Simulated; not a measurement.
# RuHf, PBE: a self-consistent calculation at fixed positions

Program: an electronic-structure code (development build), plane waves with its own PAW datasets. The cell matches entry 1523508 of the Crystallography Open Database, at 1.041 times its volume per atom.

## Input

Lengths are in Å, energies in eV and positions fractional. Keys for the starting density, mixing and convergence are left out.

```yaml
crystal:
  lattice:
    - [3.268438, 0.0, 0.0]
    - [0.0, 3.268438, 0.0]
    - [0.0, 0.0, 3.268438]
  atoms:
    - { symbol: Ru, position: [0.5, 0.5, 0.5] }
    - { symbol: Hf, position: [0.0, 0.0, 0.0] }
kpoints:
  mp_grid: { grid: [6, 6, 6], shift: [0.0, 0.0, 0.0] }
magnetization:
  spin_polarized: false
scf:
  occupations: { method: fermi_dirac }
  lower_state_search: "off"
hamiltonian:
  pseudopotentials: { kind: paw }
  xc: pbe
basis:
  ecutwfc: 420
```

## Result

- Free energy: -21601.5424 eV per cell, -10800.7712 eV per atom (its zero depends on the PAW datasets)
- Energy extrapolated to zero smearing: -21601.5274 eV per cell
- Valence electrons: 42
- k-points at the start of the run: 20
- Spin: not polarised

Electrons near each atom are the smooth valence density's integral over a sphere (radii in Å: Ru 1.40, Hf 1.40). The spheres may overlap, only waves up to 11 Å⁻¹ are summed, and the values aren't ionic charges.

| Atom | Electrons |
|---|---|
| Ru 1 | 15.22 |
| Hf 2 | 24.08 |

Long-wave Fourier components of the smooth valence density, as its integral over the cell times exp(-iG·r), in electrons:

| h k l | d, Å | Re | Im |
|---|---|---|---|
| 0 0 1 | 3.268 | 7.92 | 0.00 |
| 0 1 0 | 3.268 | 7.92 | 0.00 |
| 1 0 0 | 3.268 | 7.92 | 0.00 |
| 0 1 1 | 2.311 | 21.3 | 0.00 |
| 0 1 -1 | 2.311 | 21.3 | 0.00 |
| 1 0 1 | 2.311 | 21.3 | 0.00 |
| 1 0 -1 | 2.311 | 21.3 | 0.00 |
| 1 1 0 | 2.311 | 21.3 | 0.00 |
| 1 -1 0 | 2.311 | 21.3 | 0.00 |
| 1 1 1 | 1.887 | 6.16 | 0.00 |
| 1 1 -1 | 1.887 | 6.16 | 0.00 |
| 1 -1 1 | 1.887 | 6.16 | 0.00 |
| 1 -1 -1 | 1.887 | 6.16 | 0.00 |
| 0 0 2 | 1.634 | 12.9 | 0.00 |

This state isn't known to be the ground state.
